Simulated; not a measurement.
# Au4Yb2Si4, PBE: a self-consistent calculation at fixed positions

Program: an electronic-structure code (development build), plane waves with its own PAW datasets. The cell matches entry 1510465 of the Crystallography Open Database, at 0.963 times its volume per atom.

## Input

Lengths are in Å, energies in eV and positions fractional. Keys for the starting density, mixing and convergence are left out.

```yaml
crystal:
  lattice:
    - [-2.11687474, 2.11687474, 4.9625825]
    - [2.11687474, -2.11687474, 4.9625825]
    - [4.23374949, 4.23374949, -9.92516499]
  atoms:
    - { symbol: Au, position: [0.75, 0.25, 0.25] }
    - { symbol: Au, position: [0.75, 0.25, 0.75] }
    - { symbol: Au, position: [0.25, 0.75, 0.25] }
    - { symbol: Au, position: [0.25, 0.75, 0.75] }
    - { symbol: Yb, position: [0.0, 0.0, 0.0] }
    - { symbol: Yb, position: [0.0, 0.0, 0.5] }
    - { symbol: Si, position: [0.375, 0.375, 0.0] }
    - { symbol: Si, position: [0.375, 0.375, 0.5] }
    - { symbol: Si, position: [0.625, 0.625, 0.0] }
    - { symbol: Si, position: [0.625, 0.625, 0.5] }
kpoints:
  mp_grid: { grid: [5, 5, 3], shift: [0.5, 0.5, 0.5] }
magnetization:
  spin_polarized: true
scf:
  occupations: { method: fermi_dirac, width: 0.066 }
hamiltonian:
  pseudopotentials: { kind: paw }
  xc: pbe
basis:
  ecutwfc: 420
```

## Result

- Free energy: -82734.8586 eV per cell, -8273.4859 eV per atom (its zero depends on the PAW datasets)
- Energy extrapolated to zero smearing: -82734.8030 eV per cell
- Valence electrons: 140
- k-points at the start of the run: 24
- Spin: collinear, with every site's spin moment under 0.01 μB

Electrons near each atom are the smooth valence density's integral over a sphere (radii in Å: Au 1.40, Yb 1.40, Si 1.40). The spheres may overlap, only waves up to 11 Å⁻¹ are summed, and the values aren't ionic charges.

| Atom | Electrons |
|---|---|
| Au 1 | 18.20 |
| Au 2 | 18.20 |
| Au 3 | 18.20 |
| Au 4 | 18.20 |
| Yb 5 | 22.02 |
| Yb 6 | 22.02 |
| Si 7 | 3.74 |
| Si 8 | 3.74 |
| Si 9 | 3.74 |
| Si 10 | 3.74 |

Long-wave Fourier components of the smooth valence density, as its integral over the cell times exp(-iG·r), in electrons:

| h k l | d, Å | Re | Im |
|---|---|---|---|
| 1 1 -2 | 4.963 | -22.0 | 0.00 |
| 0 1 0 | 3.894 | 32.1 | 0.00 |
| 0 1 -2 | 3.894 | 32.1 | 0.00 |
| 1 0 0 | 3.894 | 32.1 | 0.00 |
| 1 0 -2 | 3.894 | 32.1 | 0.00 |
| 0 0 2 | 2.994 | -9.69 | 0.00 |
| 1 -1 0 | 2.994 | -9.72 | 0.00 |
| 1 2 -4 | 2.607 | 31.7 | 0.00 |
| 1 2 -2 | 2.607 | 31.7 | 0.00 |
| 2 1 -4 | 2.607 | 31.7 | 0.00 |
| 2 1 -2 | 2.607 | 31.7 | 0.00 |
| 1 1 0 | 2.563 | 69.5 | 0.00 |
| 1 1 -4 | 2.563 | 69.5 | 0.00 |
| 0 2 -2 | 2.563 | 69.5 | 0.00 |

This state isn't known to be the ground state.
